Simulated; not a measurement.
# O7Cu3YBa2, LDA: a self-consistent calculation at fixed positions

Program: an electronic-structure code (development build), plane waves with its own PAW datasets. The cell matches entry 1538678 of the Crystallography Open Database, at 1.019 times its volume per atom.

## Input

Lengths are in Å, energies in eV and positions fractional. Keys for the starting density, mixing and convergence are left out.

```yaml
crystal:
  lattice:
    - [3.8440621, 0.0, 0.0]
    - [0.0, 3.90444004, 0.0]
    - [0.0, 0.0, 11.7354587]
  atoms:
    - { symbol: O, position: [0.0, 0.5, 0.372] }
    - { symbol: O, position: [0.0, 0.5, 0.628] }
    - { symbol: Cu, position: [0.0, 0.0, 0.0] }
    - { symbol: "Y", position: [0.5, 0.5, 0.5] }
    - { symbol: Cu, position: [0.0, 0.0, 0.354] }
    - { symbol: Cu, position: [0.0, 0.0, 0.646] }
    - { symbol: O, position: [0.5, 0.0, 0.389] }
    - { symbol: O, position: [0.5, 0.0, 0.611] }
    - { symbol: O, position: [0.0, 0.5, 0.0] }
    - { symbol: O, position: [0.0, 0.0, 0.157] }
    - { symbol: O, position: [0.0, 0.0, 0.843] }
    - { symbol: Ba, position: [0.5, 0.5, 0.183] }
    - { symbol: Ba, position: [0.5, 0.5, 0.817] }
kpoints:
  mp_grid: { grid: [5, 5, 2], shift: [0.5, 0.5, 0.5] }
magnetization:
  spin_polarized: false
scf:
  occupations: { method: cold, width: 0.0125 }
  lower_state_search: "off"
hamiltonian:
  pseudopotentials: { kind: paw }
  xc: lda
basis:
  ecutwfc: 420
```

## Result

- Free energy: -38865.6363 eV per cell, -2989.6643 eV per atom (its zero depends on the PAW datasets)
- Energy extrapolated to zero smearing: -38865.6362 eV per cell
- Valence electrons: 130
- k-points at the start of the run: 9
- Spin: not polarised

Electrons near each atom are the smooth valence density's integral over a sphere (radii in Å: O 0.95, Cu 1.40, Y 1.40, Ba 1.40). The spheres may overlap, only waves up to 11 Å⁻¹ are summed, and the values aren't ionic charges.

| Atom | Electrons |
|---|---|
| O 1 | 5.64 |
| O 2 | 5.64 |
| Cu 3 | 19.41 |
| Y 4 | 8.98 |
| Cu 5 | 19.05 |
| Cu 6 | 19.05 |
| O 7 | 5.64 |
| O 8 | 5.64 |
| O 9 | 5.57 |
| O 10 | 5.59 |
| O 11 | 5.59 |
| Ba 12 | 7.37 |
| Ba 13 | 7.37 |

Long-wave Fourier components of the smooth valence density, as its integral over the cell times exp(-iG·r), in electrons:

| h k l | d, Å | Re | Im |
|---|---|---|---|
| 0 0 1 | 11.736 | -11.6 | 0.00 |
| 0 0 2 | 5.868 | 10.0 | 0.00 |
| 0 0 3 | 3.912 | 36.4 | 0.00 |
| 0 1 0 | 3.904 | 35.8 | 0.00 |
| 1 0 0 | 3.844 | 46.2 | 0.00 |
| 0 1 1 | 3.705 | -1.06 | 0.00 |
| 0 1 -1 | 3.705 | -1.06 | 0.00 |
| 1 0 1 | 3.653 | 10.5 | 0.00 |
| 1 0 -1 | 3.653 | 10.5 | 0.00 |
| 0 1 2 | 3.251 | 0.23 | 0.00 |
| 0 1 -2 | 3.251 | 0.23 | 0.00 |
| 1 0 2 | 3.216 | 5.57 | 0.00 |
| 1 0 -2 | 3.216 | 5.57 | 0.00 |
| 0 0 4 | 2.934 | -24.9 | 0.00 |

This state isn't known to be the ground state.
